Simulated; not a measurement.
# TeSc, RPBE: a self-consistent calculation at fixed positions

Program: an electronic-structure code (development build), plane waves with its own PAW datasets. The cell is a known structure type with other elements put in, at an estimated volume, with no exact symmetry. It was generated, and needn't be a real material.

## Input

Lengths are in Å, energies in eV and positions fractional. Keys for the starting density, mixing and convergence are left out.

```yaml
crystal:
  lattice:
    - [-0.03411015, 2.76255101, 2.78429168]
    - [2.81325481, 0.02252787, 2.72765366]
    - [2.81402716, 2.70668534, 0.02175552]
  atoms:
    - { symbol: Te, position: [0.467368, 0.509966, 0.534279] }
    - { symbol: Sc, position: [0.979377, 0.110624, 0.972054] }
kpoints:
  mp_grid: { grid: [6, 6, 6], shift: [0.5, 0.0, 0.0] }
magnetization:
  spin_polarized: false
scf:
  occupations: { method: fermi_dirac, width: 0.0645 }
  lower_state_search: "off"
hamiltonian:
  pseudopotentials: { kind: paw }
  xc: rpbe
basis:
  ecutwfc: 420
```

## Result

- Free energy: -9129.8592 eV per cell, -4564.9296 eV per atom (its zero depends on the PAW datasets)
- Energy extrapolated to zero smearing: -9129.8509 eV per cell
- Valence electrons: 27
- k-points at the start of the run: 108
- Spin: not polarised

Electrons near each atom are the smooth valence density's integral over a sphere (radii in Å: Te 1.40, Sc 1.40). The spheres may overlap, only waves up to 11 Å⁻¹ are summed, and the values aren't ionic charges.

| Atom | Electrons |
|---|---|
| Te 1 | 14.52 |
| Sc 2 | 9.94 |

Long-wave Fourier components of the smooth valence density, as its integral over the cell times exp(-iG·r), in electrons:

| h k l | d, Å | Re | Im |
|---|---|---|---|
| 1 0 0 | 3.250 | -3.14 | -1.18 |
| 1 1 1 | 3.198 | -3.73 | -1.86 |
| 0 0 1 | 3.162 | -3.09 | 3.31 |
| 0 1 0 | 3.161 | -4.75 | -3.70 |
| 0 1 1 | 2.830 | 13.8 | -5.47 |
| 1 1 0 | 2.744 | 13.5 | -1.94 |
| 1 0 1 | 2.722 | 14.1 | 1.67 |
| 1 0 -1 | 1.982 | 9.42 | 2.23 |
| 1 -1 0 | 1.974 | 8.42 | 4.52 |
| 2 1 1 | 1.961 | 9.56 | -0.24 |
| 1 2 1 | 1.958 | 7.64 | -4.30 |
| 1 1 2 | 1.951 | 9.42 | -2.49 |
| 0 1 -1 | 1.906 | 7.99 | -2.05 |
| 1 -1 -1 | 1.712 | -1.61 | -0.28 |

This state isn't known to be the ground state.
